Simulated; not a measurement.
# Sn2Lu2Ag2, PBE: a self-consistent calculation at fixed positions

Program: an electronic-structure code (development build), plane waves with its own PAW datasets. The cell matches entry 7209347 of the Crystallography Open Database, at 1.034 times its volume per atom.

## Input

Lengths are in Å, energies in eV and positions fractional. Keys for the starting density, mixing and convergence are left out.

```yaml
crystal:
  lattice:
    - [4.686958, 0.0, 0.0]
    - [-2.343479, 4.059027, 0.0]
    - [0.0, 0.0, 7.31307]
  atoms:
    - { symbol: Sn, position: [0.3333, 0.6667, 0.279] }
    - { symbol: Sn, position: [0.6666, 0.3333, 0.779] }
    - { symbol: Lu, position: [0.0, 0.0, 0.0] }
    - { symbol: Lu, position: [0.0, 0.0, 0.5] }
    - { symbol: Ag, position: [0.3333, 0.6667, 0.685] }
    - { symbol: Ag, position: [0.6666, 0.3333, 0.185] }
kpoints:
  mp_grid: { grid: [5, 5, 3], shift: [0.0, 0.0, 0.0] }
magnetization:
  spin_polarized: false
scf:
  occupations: { method: fermi_dirac }
  lower_state_search: "off"
hamiltonian:
  pseudopotentials: { kind: paw }
  xc: pbe
basis:
  ecutwfc: 420
```

## Result

- Free energy: -56697.3849 eV per cell, -9449.5642 eV per atom (its zero depends on the PAW datasets)
- Energy extrapolated to zero smearing: -56697.3685 eV per cell
- Valence electrons: 116
- k-points at the start of the run: 24
- Spin: not polarised

Electrons near each atom are the smooth valence density's integral over a sphere (radii in Å: Sn 1.40, Lu 1.40, Ag 1.40). The spheres may overlap, only waves up to 11 Å⁻¹ are summed, and the values aren't ionic charges.

| Atom | Electrons |
|---|---|
| Sn 1 | 12.39 |
| Sn 2 | 12.39 |
| Lu 3 | 22.80 |
| Lu 4 | 22.80 |
| Ag 5 | 18.20 |
| Ag 6 | 18.20 |

Long-wave Fourier components of the smooth valence density, as its integral over the cell times exp(-iG·r), in electrons:

| h k l | d, Å | Re | Im |
|---|---|---|---|
| 0 1 0 | 4.059 | 14.4 | 0.00 |
| 1 0 0 | 4.059 | 14.4 | -0.01 |
| 1 -1 0 | 4.059 | 14.4 | -0.01 |
| 0 0 2 | 3.656 | 0.55 | -14.1 |
| 0 1 1 | 3.549 | -6.45 | -12.6 |
| 0 1 -1 | 3.549 | 6.45 | -12.6 |
| 1 0 1 | 3.549 | 6.45 | 12.6 |
| 1 0 -1 | 3.549 | -6.45 | 12.6 |
| 1 -1 1 | 3.549 | -6.45 | -12.6 |
| 1 -1 -1 | 3.549 | 6.45 | -12.6 |
| 0 1 2 | 2.717 | 47.0 | 5.82 |
| 0 1 -2 | 2.717 | 47.0 | -5.82 |
| 1 0 2 | 2.717 | 47.1 | 5.82 |
| 1 0 -2 | 2.717 | 47.1 | -5.81 |

This state isn't known to be the ground state.
